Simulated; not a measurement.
# W2In2, PBE: a self-consistent calculation at fixed positions

Program: an electronic-structure code (development build), plane waves with its own PAW datasets. The cell is a known structure type with other elements put in, at an estimated volume. It was generated, and needn't be a real material.

## Input

Lengths are in Å, energies in eV and positions fractional. Keys for the starting density, mixing and convergence are left out.

```yaml
crystal:
  lattice:
    - [0.0, 5.77106747, 0.0]
    - [3.33193516, 0.0, 0.0]
    - [0.0, -1.92368916, 4.05869874]
  atoms:
    - { symbol: W, position: [0.0, 0.0, 0.0], spin: 1, spin_axis: [-0.11552, -0.97303, -0.19968] }
    - { symbol: W, position: [0.5, 0.5, 0.0], spin: 1, spin_axis: [0.44304, -0.41873, 0.7927] }
    - { symbol: In, position: [0.0, 0.5, 0.5] }
    - { symbol: In, position: [0.5, 0.0, 0.5] }
kpoints:
  mp_grid: { grid: [4, 5, 5], shift: [0.5, 0.5, 0.0] }
magnetization:
  noncollinear: true
  spin_orbit: false
scf:
  occupations: { method: fermi_dirac }
hamiltonian:
  pseudopotentials: { kind: paw }
  xc: pbe
basis:
  ecutwfc: 420
```

## Result

- Free energy: -31960.7005 eV per cell, -7990.1751 eV per atom (its zero depends on the PAW datasets)
- Energy extrapolated to zero smearing: -31960.6242 eV per cell
- Valence electrons: 54
- k-points at the start of the run: 30
- Spin: spinor wavefunctions, with every site's spin moment under 0.01 μB

Electrons near each atom are the smooth valence density's integral over a sphere (radii in Å: W 1.40, In 1.40). The spheres may overlap, only waves up to 11 Å⁻¹ are summed, and the values aren't ionic charges.

| Atom | Electrons |
|---|---|
| W 1 | 12.24 |
| W 2 | 12.24 |
| In 3 | 11.80 |
| In 4 | 11.80 |

Long-wave Fourier components of the smooth valence density, as its integral over the cell times exp(-iG·r), in electrons:

| h k l | d, Å | Re | Im |
|---|---|---|---|
| 0 0 1 | 4.059 | 0.49 | 0.00 |
| 1 1 0 | 2.808 | -0.79 | 0.00 |
| 1 -1 0 | 2.808 | -0.79 | 0.00 |
| 2 0 -1 | 2.808 | -0.79 | 0.00 |
| 1 1 -1 | 2.607 | 25.3 | 0.00 |
| 1 -1 -1 | 2.607 | 25.3 | 0.00 |
| 2 0 0 | 2.607 | 25.3 | 0.00 |
| 1 1 1 | 2.094 | 18.5 | 0.00 |
| 1 -1 1 | 2.094 | 18.5 | 0.00 |
| 2 0 -2 | 2.094 | 18.5 | 0.00 |
| 0 0 2 | 2.029 | 17.5 | 0.00 |
| 1 1 -2 | 1.861 | -1.74 | 0.00 |
| 1 -1 -2 | 1.861 | -1.74 | 0.00 |
| 2 0 1 | 1.861 | -1.74 | 0.00 |

This state isn't known to be the ground state.
